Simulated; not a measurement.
# Cr2Se6P2, PBE +U: a self-consistent calculation at fixed positions

Program: an electronic-structure code (development build), plane waves with its own PAW datasets. The cell is a known structure type with other elements put in, at an estimated volume. It was generated, and needn't be a real material.

## Input

Lengths are in Å, energies in eV and positions fractional. Keys for the starting density, mixing and convergence are left out.

```yaml
crystal:
  lattice:
    - [6.324524, 0.0, 0.0]
    - [-3.162262, 5.477202, 0.0]
    - [0.0, -3.651465, 6.647792]
  symmetry: { detect: false, time_reversal: true }
  atoms:
    - { symbol: Cr, position: [0.16788, 0.33576, 0.50364], spin: 3.0 }
    - { symbol: Cr, position: [0.83212, 0.66424, 0.49636], spin: 3.0 }
    - { symbol: Se, position: [0.41104, 0.15724, 0.24522] }
    - { symbol: Se, position: [0.08798, 0.49902, 0.24522] }
    - { symbol: Se, position: [0.7462, 0.83418, 0.24522] }
    - { symbol: Se, position: [0.58896, 0.84276, 0.75478] }
    - { symbol: Se, position: [0.91202, 0.50098, 0.75478] }
    - { symbol: Se, position: [0.2538, 0.16582, 0.75478] }
    - { symbol: P, position: [0.44516, 0.89032, 0.33548] }
    - { symbol: P, position: [0.55484, 0.10968, 0.66452] }
kpoints:
  mp_grid: { grid: [4, 4, 3], shift: [0.0, 0.0, 0.0] }
magnetization:
  spin_polarized: true
scf:
  occupations: { method: fermi_dirac }
  lower_state_search: standard
hamiltonian:
  pseudopotentials: { kind: paw }
  xc: pbe
  hubbard:
    projectors: all-electron-ortho-atomic
    sites:
      - { species: Cr, l: d, u_eff: 5.19 }
      - { species: Se, l: p, u_eff: 0.0 }
    v: [{ species: [Cr, Se], l: [d, p], v: 0.21, r_cut: 3.258 }]
basis:
  ecutwfc: 420
```

## Result

- Free energy: -41079.6451 eV per cell, -4107.9645 eV per atom (its zero depends on the PAW datasets)
- Energy extrapolated to zero smearing: -41079.6140 eV per cell
- Valence electrons: 134
- k-points at the start of the run: 26
- Spin: collinear
- Total spin moment of the cell: about 8.0 μB

Electrons near each atom are the smooth valence density's integral over a sphere (radii in Å: Cr 1.40, Se 1.40, P 1.39). The spheres may overlap, only waves up to 11 Å⁻¹ are summed, and the values aren't ionic charges. The spin moments are the program's own, from other spheres that don't overlap.

| Atom | Electrons | Spin moment, μB |
|---|---|---|
| Cr 1 | 12.98 | 3.85 |
| Cr 2 | 12.98 | 3.85 |
| Se 3 | 15.14 | -0.06 |
| Se 4 | 15.12 | -0.10 |
| Se 5 | 15.14 | -0.06 |
| Se 6 | 15.13 | -0.08 |
| Se 7 | 15.14 | -0.05 |
| Se 8 | 15.13 | -0.08 |
| P 9 | 5.26 | 0.04 |
| P 10 | 5.26 | 0.04 |

Long-wave Fourier components of the smooth valence density, as its integral over the cell times exp(-iG·r), in electrons:

| h k l | d, Å | Re | Im |
|---|---|---|---|
| 0 0 1 | 6.648 | -26.7 | 0.00 |
| 0 1 -1 | 5.282 | 4.74 | 0.06 |
| 1 0 0 | 5.282 | 4.74 | 0.04 |
| 1 -1 0 | 5.282 | 4.75 | -0.02 |
| 0 1 0 | 4.801 | -5.51 | -0.01 |
| 1 0 -1 | 4.801 | -5.51 | -0.04 |
| 1 -1 1 | 4.801 | -5.51 | -0.03 |
| 1 0 1 | 3.687 | -10.4 | 0.05 |
| 1 -1 -1 | 3.687 | -10.4 | 0.03 |
| 0 1 -2 | 3.687 | -10.4 | 0.02 |
| 0 0 2 | 3.324 | -51.0 | 0.00 |
| 0 1 1 | 3.224 | 11.5 | -0.04 |
| 1 0 -2 | 3.224 | 11.5 | -0.01 |
| 1 -1 2 | 3.224 | 11.5 | 0.04 |

This state isn't known to be the ground state.
